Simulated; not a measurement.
# B2Ir3Er, PBE: a self-consistent calculation at fixed positions

Program: an electronic-structure code (development build), plane waves with its own PAW datasets. The cell is a slab in vacuum. It was generated, and needn't be a real material.

## Input

Lengths are in Å, energies in eV and positions fractional. Keys for the starting density, mixing and convergence are left out.

```yaml
crystal:
  lattice:
    - [3.121746, 0.0, 0.0]
    - [0.091594, 5.39692, 0.0]
    - [0.0, 0.0, 20.94313395]
  atoms:
    - { symbol: B, position: [0.001647, 0.819111, 0.59413906] }
    - { symbol: B, position: [0.003852, 0.734285, 0.45669315] }
    - { symbol: Ir, position: [0.464089, 0.545208, 0.43358491], spin: 1.0 }
    - { symbol: Ir, position: [0.522797, 0.058641, 0.40586094], spin: -1.0 }
    - { symbol: Ir, position: [0.510451, 0.789093, 0.52457444], spin: 1.0 }
    - { symbol: Er, position: [0.015824, 0.285553, 0.53046748], spin: -3.0 }
kpoints:
  mp_grid: { grid: [6, 4, 1], shift: [0.0, 0.5, 0.0] }
magnetization:
  spin_polarized: true
scf:
  occupations: { method: fermi_dirac, width: 0.0138 }
hamiltonian:
  pseudopotentials: { kind: paw }
  xc: pbe
efield:
  axis: 3
  dipole_correction: true
basis:
  ecutwfc: 420
```

## Result

- Free energy: -48200.0268 eV per cell, -8033.3378 eV per atom (its zero depends on the PAW datasets)
- Energy extrapolated to zero smearing: -48200.0237 eV per cell
- Valence electrons: 79
- k-points at the start of the run: 12
- Spin: collinear
- Total spin moment of the cell: about -1.9 μB

Electrons near each atom are the smooth valence density's integral over a sphere (radii in Å: B 1.15, Ir 1.40, Er 1.40). The spheres may overlap, only waves up to 11 Å⁻¹ are summed, and the values aren't ionic charges. The spin moments are the program's own, from other spheres that don't overlap.

| Atom | Electrons | Spin moment, μB |
|---|---|---|
| B 1 | 2.53 | 0.21 |
| B 2 | 3.77 | 0.00 |
| Ir 3 | 16.62 | 0.01 |
| Ir 4 | 15.63 | 0.22 |
| Ir 5 | 16.55 | 0.00 |
| Er 6 | 19.99 | -2.56 |

Long-wave Fourier components of the smooth valence density, as its integral over the cell times exp(-iG·r), in electrons:

| h k l | d, Å | Re | Im |
|---|---|---|---|
| 0 0 1 | 20.943 | -72.5 | -8.63 |
| 0 0 2 | 10.472 | 55.4 | 13.1 |
| 0 0 3 | 6.981 | -33.4 | -11.2 |
| 0 1 0 | 5.397 | -0.28 | -1.16 |
| 0 0 4 | 5.236 | 13.1 | 3.28 |
| 0 1 1 | 5.226 | 0.98 | -0.49 |
| 0 1 -1 | 5.226 | 2.00 | 2.45 |
| 0 1 2 | 4.797 | -4.38 | 1.05 |
| 0 1 -2 | 4.797 | -4.32 | -2.10 |
| 0 1 3 | 4.270 | 9.10 | 0.30 |
| 0 1 -3 | 4.270 | 5.02 | -0.19 |
| 0 0 5 | 4.189 | 1.09 | 7.91 |
| 0 1 4 | 3.758 | -12.8 | -3.21 |
| 0 1 -4 | 3.758 | -2.74 | 3.59 |

This state isn't known to be the ground state. An open f shell has many self-consistent states, and a run often ends in a higher one.
